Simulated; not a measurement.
# H4Ca8N4, PBE: a self-consistent calculation at fixed positions

Program: an electronic-structure code (development build), plane waves with its own PAW datasets. The cell is strained, with displaced atoms. It was generated, and needn't be a real material.

## Input

Lengths are in Å, energies in eV and positions fractional. Keys for the starting density, mixing and convergence are left out.

```yaml
crystal:
  lattice:
    - [-0.049194, 4.971063, 5.051649]
    - [4.994053, 0.118987, 4.883468]
    - [5.2807, 5.089529, -0.16766]
  atoms:
    - { symbol: H, position: [0.997285, 0.999263, 0.003066] }
    - { symbol: H, position: [0.496349, 0.980536, 0.018613] }
    - { symbol: H, position: [0.996602, 0.012297, 0.479955] }
    - { symbol: H, position: [0.996407, 0.513496, 0.970009] }
    - { symbol: Ca, position: [0.254453, 0.274635, 0.215988] }
    - { symbol: Ca, position: [0.25588, 0.76896, 0.709491] }
    - { symbol: Ca, position: [0.222476, 0.224032, 0.771783] }
    - { symbol: Ca, position: [0.769547, 0.269655, 0.73454] }
    - { symbol: Ca, position: [0.7883, 0.265523, 0.233447] }
    - { symbol: Ca, position: [0.736198, 0.75151, 0.736663] }
    - { symbol: Ca, position: [0.234301, 0.777248, 0.214257] }
    - { symbol: Ca, position: [0.742984, 0.726664, 0.254006] }
    - { symbol: "N", position: [0.505393, 0.53103, 0.521469] }
    - { symbol: "N", position: [0.011588, 0.520887, 0.463995] }
    - { symbol: "N", position: [0.527946, 0.48768, 0.996143] }
    - { symbol: "N", position: [0.480057, 0.991564, 0.493903] }
kpoints:
  mp_grid: { grid: [3, 3, 3], shift: [0.5, 0.0, 0.5] }
magnetization:
  spin_polarized: false
scf:
  occupations: { method: fermi_dirac }
  lower_state_search: "off"
hamiltonian:
  pseudopotentials: { kind: paw }
  xc: pbe
basis:
  ecutwfc: 420
```

## Result

- Free energy: -16142.1532 eV per cell, -1008.8846 eV per atom (its zero depends on the PAW datasets)
- Energy extrapolated to zero smearing: -16142.0851 eV per cell
- Valence electrons: 104
- k-points at the start of the run: 14
- Spin: not polarised

Electrons near each atom are the smooth valence density's integral over a sphere (radii in Å: H 0.66, Ca 1.40, N 1.02). The spheres may overlap, only waves up to 11 Å⁻¹ are summed, and the values aren't ionic charges.

| Atom | Electrons |
|---|---|
| H 1 | 0.66 |
| H 2 | 0.64 |
| H 3 | 0.64 |
| H 4 | 0.65 |
| Ca 5 | 8.54 |
| Ca 6 | 8.74 |
| Ca 7 | 8.49 |
| Ca 8 | 8.60 |
| Ca 9 | 8.51 |
| Ca 10 | 8.57 |
| Ca 11 | 8.54 |
| Ca 12 | 8.67 |
| N 13 | 4.66 |
| N 14 | 4.65 |
| N 15 | 4.64 |
| N 16 | 4.62 |

Long-wave Fourier components of the smooth valence density, as its integral over the cell times exp(-iG·r), in electrons:

| h k l | d, Å | Re | Im |
|---|---|---|---|
| 0 0 1 | 6.057 | -6.01 | -0.58 |
| 1 0 0 | 5.873 | -4.26 | -0.10 |
| 1 1 1 | 5.803 | 9.16 | 2.65 |
| 0 1 0 | 5.623 | -8.18 | 1.65 |
| 0 1 1 | 5.149 | -0.20 | -2.96 |
| 1 1 0 | 5.043 | 0.00 | -11.0 |
| 1 0 1 | 4.967 | 0.32 | -3.83 |
| 1 0 -1 | 3.728 | 0.73 | 0.56 |
| 1 1 2 | 3.662 | 0.27 | -3.27 |
| 2 1 1 | 3.543 | 0.24 | -6.67 |
| 0 1 -1 | 3.534 | -0.24 | -6.88 |
| 1 -1 0 | 3.494 | 0.02 | -1.35 |
| 1 2 1 | 3.490 | 0.03 | -4.36 |
| 0 1 2 | 3.189 | -1.84 | 0.58 |

This state isn't known to be the ground state.
